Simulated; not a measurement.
# Ni2, PBE: a self-consistent calculation at fixed positions

Program: an electronic-structure code (development build), plane waves with its own PAW datasets. The cell is a known structure type with other elements put in, at an estimated volume. It was generated, and needn't be a real material.

## Input

Lengths are in Å, energies in eV and positions fractional. Keys for the starting density, mixing and convergence are left out.

```yaml
crystal:
  lattice:
    - [2.76008271, 0.0, 0.0]
    - [0.0, 2.76008271, 0.0]
    - [0.0, 0.0, 2.76008271]
  atoms:
    - { symbol: Ni, position: [0.0, 0.0, 0.0], spin: 1.26, spin_axis: [0.15714, 0.95664, -0.24524] }
    - { symbol: Ni, position: [0.5, 0.5, 0.5], spin: 1.26, spin_axis: [0.33895, -0.73036, -0.59303] }
kpoints:
  mp_grid: { grid: [6, 6, 6], shift: [0.5, 0.5, 0.5] }
magnetization:
  noncollinear: true
  spin_orbit: false
scf:
  occupations: { method: fermi_dirac }
hamiltonian:
  pseudopotentials: { kind: paw }
  xc: pbe
basis:
  ecutwfc: 420
```

## Result

The moments were held by a constraint that the input above leaves out: spin_locking {"lock_directions": true}.

- Free energy: -11679.2519 eV per cell, -5839.6259 eV per atom (its zero depends on the PAW datasets)
- Energy extrapolated to zero smearing: -11679.1766 eV per cell
- Valence electrons: 36
- k-points at the start of the run: 10
- Spin: spinor wavefunctions, with every site's spin moment under 0.01 μB

Electrons near each atom are the smooth valence density's integral over a sphere (radii in Å: Ni 1.38). The spheres may overlap, only waves up to 11 Å⁻¹ are summed, and the values aren't ionic charges.

| Atom | Electrons |
|---|---|
| Ni 1 | 17.95 |
| Ni 2 | 17.95 |

Long-wave Fourier components of the smooth valence density, as its integral over the cell times exp(-iG·r), in electrons:

| h k l | d, Å | Re | Im |
|---|---|---|---|
| 0 1 1 | 1.952 | 20.4 | 0.00 |
| 0 1 -1 | 1.952 | 20.4 | 0.00 |
| 1 0 1 | 1.952 | 20.4 | 0.00 |
| 1 0 -1 | 1.952 | 20.4 | 0.00 |
| 1 1 0 | 1.952 | 20.4 | 0.00 |
| 1 -1 0 | 1.952 | 20.4 | 0.00 |
| 0 0 2 | 1.380 | 14.0 | 0.00 |
| 0 2 0 | 1.380 | 14.0 | 0.00 |
| 2 0 0 | 1.380 | 14.0 | 0.00 |
| 1 2 1 | 1.127 | 9.99 | 0.00 |
| 1 2 -1 | 1.127 | 9.99 | 0.00 |
| 1 -2 1 | 1.127 | 9.99 | 0.00 |
| 1 -2 -1 | 1.127 | 9.99 | 0.00 |
| 2 1 1 | 1.127 | 9.99 | 0.00 |
